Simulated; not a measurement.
# S4Fe2K2, r2SCAN +U: a self-consistent calculation at fixed positions

Program: an electronic-structure code (development build), plane waves with its own PAW datasets. The cell matches entry 1527168 of the Crystallography Open Database, at 0.979 times its volume per atom.

## Input

Lengths are in Å, energies in eV and positions fractional. Keys for the starting density, mixing and convergence are left out.

```yaml
crystal:
  lattice:
    - [3.50038846, 5.60062153, 0.0]
    - [3.50038846, -5.60062153, 0.0]
    - [2.05206177, 0.0, -4.95411716]
  atoms:
    - { symbol: S, position: [0.306, 0.084, 0.9] }
    - { symbol: S, position: [0.916, 0.694, 0.6] }
    - { symbol: S, position: [0.694, 0.916, 0.1] }
    - { symbol: S, position: [0.084, 0.306, 0.4] }
    - { symbol: Fe, position: [0.992, 0.008, 0.75] }
    - { symbol: Fe, position: [0.008, 0.992, 0.25] }
    - { symbol: K, position: [0.355, 0.645, 0.75] }
    - { symbol: K, position: [0.645, 0.355, 0.25] }
kpoints:
  mp_grid: { grid: [3, 3, 4], shift: [0.0, 0.0, 0.5] }
magnetization:
  spin_polarized: true
scf:
  occupations: { method: fermi_dirac }
hamiltonian:
  pseudopotentials: { kind: paw }
  xc: r2scan
  hubbard:
    projectors: all-electron-ortho-atomic
    sites: [{ species: Fe, l: d, u_eff: 2.33 }]
basis:
  ecutwfc: 500
```

## Result

- Free energy: -15685.7278 eV per cell, -1960.7160 eV per atom (its zero depends on the PAW datasets)
- Energy extrapolated to zero smearing: -15685.7277 eV per cell
- Valence electrons: 74
- k-points at the start of the run: 18 (the crystal's symmetry wasn't imposed)
- Spin: collinear
- Total spin moment of the cell: about 0.0 μB

Electrons near each atom are the smooth valence density's integral over a sphere (radii in Å: S 1.32, Fe 1.40, K 1.40). The spheres may overlap, only waves up to 11 Å⁻¹ are summed, and the values aren't ionic charges. The spin moments are the program's own, from other spheres that don't overlap.

| Atom | Electrons | Spin moment, μB |
|---|---|---|
| S 1 | 5.46 | -0.01 |
| S 2 | 5.46 | -0.01 |
| S 3 | 5.46 | 0.01 |
| S 4 | 5.46 | 0.01 |
| Fe 5 | 15.87 | 3.42 |
| Fe 6 | 15.87 | -3.42 |
| K 7 | 7.82 | 0.00 |
| K 8 | 7.82 | 0.00 |

Long-wave Fourier components of the smooth valence density, as its integral over the cell times exp(-iG·r), in electrons:

| h k l | d, Å | Re | Im |
|---|---|---|---|
| 0 1 0 | 5.601 | 24.4 | 0.00 |
| 1 0 0 | 5.601 | 24.4 | 0.00 |
| 1 -1 0 | 5.601 | 28.0 | 0.00 |
| 0 1 1 | 4.530 | -2.90 | 0.00 |
| 1 0 1 | 4.530 | 2.90 | 0.00 |
| 1 -1 1 | 3.711 | -5.68 | 0.00 |
| 1 -1 -1 | 3.711 | 5.68 | 0.00 |
| 1 1 0 | 3.234 | 25.1 | 0.00 |
| 1 -2 0 | 3.234 | 30.9 | 0.00 |
| 2 -1 0 | 3.234 | 30.9 | 0.00 |
| 0 1 -1 | 3.219 | 14.7 | 0.00 |
| 1 0 -1 | 3.219 | -14.7 | 0.00 |
| 1 -2 -1 | 2.982 | 4.53 | 0.00 |
| 2 -1 1 | 2.982 | -4.53 | 0.00 |

This state isn't known to be the ground state.
